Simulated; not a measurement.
# CuSr15S16, r2SCAN +U: a self-consistent calculation at fixed positions

Program: an electronic-structure code (development build), plane waves with its own PAW datasets. The cell is a crystal's, with a point defect. It was generated, and needn't be a real material.

## Input

Lengths are in Å, energies in eV and positions fractional. Keys for the starting density, mixing and convergence are left out.

```yaml
crystal:
  lattice:
    - [-6.09881405, 6.09881405, 6.09881405]
    - [6.09881405, -6.09881405, 6.09881405]
    - [6.09881405, 6.09881405, -6.09881405]
  atoms:
    - { symbol: Cu, position: [0.0, 0.0, 0.0], spin: 2.0 }
    - { symbol: Sr, position: [0.0, 0.25, 0.75] }
    - { symbol: Sr, position: [0.0, 0.5, 0.5] }
    - { symbol: Sr, position: [0.0, 0.75, 0.25] }
    - { symbol: Sr, position: [0.25, 0.0, 0.75] }
    - { symbol: Sr, position: [0.25, 0.25, 0.5] }
    - { symbol: Sr, position: [0.25, 0.5, 0.25] }
    - { symbol: Sr, position: [0.25, 0.75, 0.0] }
    - { symbol: Sr, position: [0.5, 0.0, 0.5] }
    - { symbol: Sr, position: [0.5, 0.25, 0.25] }
    - { symbol: Sr, position: [0.5, 0.5, 0.0] }
    - { symbol: Sr, position: [0.5, 0.75, 0.75] }
    - { symbol: Sr, position: [0.75, 0.0, 0.25] }
    - { symbol: Sr, position: [0.75, 0.25, 0.0] }
    - { symbol: Sr, position: [0.75, 0.5, 0.75] }
    - { symbol: Sr, position: [0.75, 0.75, 0.5] }
    - { symbol: S, position: [0.5, 0.5, 0.5] }
    - { symbol: S, position: [0.5, 0.75, 0.25] }
    - { symbol: S, position: [0.5, 0.0, 0.0] }
    - { symbol: S, position: [0.5, 0.25, 0.75] }
    - { symbol: S, position: [0.75, 0.5, 0.25] }
    - { symbol: S, position: [0.747103803, 0.747103803, 0.0] }
    - { symbol: S, position: [0.747103803, 0.0, 0.747103803] }
    - { symbol: S, position: [0.75, 0.25, 0.5] }
    - { symbol: S, position: [0.0, 0.5, 0.0] }
    - { symbol: S, position: [0.0, 0.747103803, 0.747103803] }
    - { symbol: S, position: [0.0, 0.0, 0.5] }
    - { symbol: S, position: [0.0, 0.252896197, 0.252896197] }
    - { symbol: S, position: [0.25, 0.5, 0.75] }
    - { symbol: S, position: [0.25, 0.75, 0.5] }
    - { symbol: S, position: [0.252896197, 0.0, 0.252896197] }
    - { symbol: S, position: [0.252896197, 0.252896197, 0.0] }
kpoints:
  mp_grid: { grid: [2, 2, 2], shift: [0.5, 0.5, 0.5] }
magnetization:
  spin_polarized: true
scf:
  occupations: { method: fermi_dirac, width: 0.0454 }
hamiltonian:
  pseudopotentials: { kind: paw }
  xc: r2scan
  hubbard:
    projectors: all-electron-ortho-atomic
    sites: [{ species: Cu, l: d, u_eff: 6.89 }]
basis:
  ecutwfc: 500
total_charge: 1
```

## Result

- Free energy: -74526.9072 eV per cell, -2328.9659 eV per atom (its zero depends on the PAW datasets)
- Energy extrapolated to zero smearing: -74526.8523 eV per cell
- Valence electrons: 264
- k-points at the start of the run: 2
- Spin: collinear

Electrons near each atom are the smooth valence density's integral over a sphere (radii in Å: Cu 1.40, Sr 1.40, S 1.32). The spheres may overlap, only waves up to 11 Å⁻¹ are summed, and the values aren't ionic charges. The spin moments are the program's own, from other spheres that don't overlap.

| Atom | Electrons | Spin moment, μB |
|---|---|---|
| Cu 1 | 17.82 | 0.05 |
| Sr 2 | 7.99 | 0.00 |
| Sr 3 | 8.00 | 0.01 |
| Sr 4 | 7.99 | 0.00 |
| Sr 5 | 7.99 | 0.00 |
| Sr 6 | 7.99 | 0.00 |
| Sr 7 | 7.99 | 0.00 |
| Sr 8 | 7.99 | 0.00 |
| Sr 9 | 8.00 | 0.01 |
| Sr 10 | 7.99 | 0.00 |
| Sr 11 | 8.00 | 0.01 |
| Sr 12 | 7.99 | 0.00 |
| Sr 13 | 7.99 | 0.00 |
| Sr 14 | 7.99 | 0.00 |
| Sr 15 | 7.99 | 0.00 |
| Sr 16 | 7.99 | 0.00 |
| S 17 | 5.35 | 0.03 |
| S 18 | 5.34 | 0.04 |
| S 19 | 5.35 | 0.03 |
| S 20 | 5.34 | 0.04 |
| S 21 | 5.34 | 0.04 |
| S 22 | 5.27 | 0.15 |
| S 23 | 5.27 | 0.15 |
| S 24 | 5.34 | 0.04 |
| S 25 | 5.35 | 0.03 |
| S 26 | 5.27 | 0.15 |
| S 27 | 5.35 | 0.03 |
| S 28 | 5.27 | 0.15 |
| S 29 | 5.34 | 0.04 |
| S 30 | 5.34 | 0.04 |
| S 31 | 5.27 | 0.15 |
| S 32 | 5.27 | 0.15 |

Eigenvalues of the Hubbard occupation matrices (spin up; spin down):

- Cu 1 3d: 1.00 1.00 1.00 1.00 1.00; 0.97 0.97 1.00 1.00 1.00

Long-wave Fourier components of the smooth valence density, as its integral over the cell times exp(-iG·r), in electrons:

| h k l | d, Å | Re | Im |
|---|---|---|---|
| 0 0 1 | 8.625 | 9.07 | 0.00 |
| 0 1 0 | 8.625 | 9.07 | 0.00 |
| 0 1 -1 | 8.625 | 9.07 | 0.00 |
| 1 0 0 | 8.625 | 9.07 | 0.00 |
| 1 0 -1 | 8.625 | 9.07 | 0.00 |
| 1 -1 0 | 8.625 | 9.07 | 0.00 |
| 1 1 -1 | 6.099 | 9.72 | 0.00 |
| 1 -1 1 | 6.099 | 9.72 | 0.00 |
| 1 -1 -1 | 6.099 | 9.72 | 0.00 |
| 0 1 1 | 4.980 | 9.64 | 0.00 |
| 0 1 -2 | 4.980 | 9.64 | 0.00 |
| 0 2 -1 | 4.980 | 9.64 | 0.00 |
| 1 0 1 | 4.980 | 9.64 | 0.00 |
| 1 0 -2 | 4.980 | 9.64 | 0.00 |

This state isn't known to be the ground state.
